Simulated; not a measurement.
# PrO2, PBE: a self-consistent calculation at fixed positions

Program: an electronic-structure code (development build), plane waves with its own PAW datasets. The cell is a known structure type with other elements put in, at an estimated volume. It was generated, and needn't be a real material.

## Input

Lengths are in Å, energies in eV and positions fractional. Keys for the starting density, mixing and convergence are left out.

```yaml
crystal:
  lattice:
    - [0.0, 2.74814738, 2.74814738]
    - [2.74814738, 0.0, 2.74814738]
    - [2.74814738, 2.74814738, 0.0]
  atoms:
    - { symbol: Pr, position: [0.0, 0.0, 0.0], spin: 2.0 }
    - { symbol: O, position: [0.25, 0.25, 0.25] }
    - { symbol: O, position: [0.75, 0.75, 0.75] }
kpoints:
  mp_grid: { grid: [6, 6, 6], shift: [0.0, 0.0, 0.0] }
magnetization:
  spin_polarized: true
scf:
  occupations: { method: fermi_dirac }
hamiltonian:
  pseudopotentials: { kind: paw }
  xc: pbe
basis:
  ecutwfc: 420
```

## Result

- Free energy: -8074.1471 eV per cell, -2691.3824 eV per atom (its zero depends on the PAW datasets)
- Energy extrapolated to zero smearing: -8074.0635 eV per cell
- Valence electrons: 25
- k-points at the start of the run: 112 (the crystal's symmetry wasn't imposed)
- Spin: collinear
- Total spin moment of the cell: about 1.0 μB

Electrons near each atom are the smooth valence density's integral over a sphere (radii in Å: Pr 1.40, O 0.95). The spheres may overlap, only waves up to 11 Å⁻¹ are summed, and the values aren't ionic charges. The spin moments are the program's own, from other spheres that don't overlap.

| Atom | Electrons | Spin moment, μB |
|---|---|---|
| Pr 1 | 10.46 | 1.16 |
| O 2 | 5.64 | -0.11 |
| O 3 | 5.64 | -0.11 |

Long-wave Fourier components of the smooth valence density, as its integral over the cell times exp(-iG·r), in electrons:

| h k l | d, Å | Re | Im |
|---|---|---|---|
| 0 0 1 | 3.173 | 6.02 | 0.00 |
| 0 1 0 | 3.173 | 6.02 | 0.00 |
| 1 0 0 | 3.173 | 6.02 | 0.00 |
| 1 1 1 | 3.173 | 6.02 | 0.00 |
| 0 1 1 | 2.748 | -3.67 | 0.00 |
| 1 0 1 | 2.748 | -3.66 | 0.00 |
| 1 1 0 | 2.748 | -3.67 | 0.00 |
| 0 1 -1 | 1.943 | 7.90 | 0.00 |
| 1 0 -1 | 1.943 | 7.90 | 0.00 |
| 1 1 2 | 1.943 | 7.90 | 0.00 |
| 1 2 1 | 1.943 | 7.90 | 0.00 |
| 1 -1 0 | 1.943 | 7.90 | 0.00 |
| 2 1 1 | 1.943 | 7.90 | 0.00 |
| 0 1 2 | 1.657 | 1.02 | 0.00 |

This state isn't known to be the ground state. An open f shell has many self-consistent states, and a run often ends in a higher one.
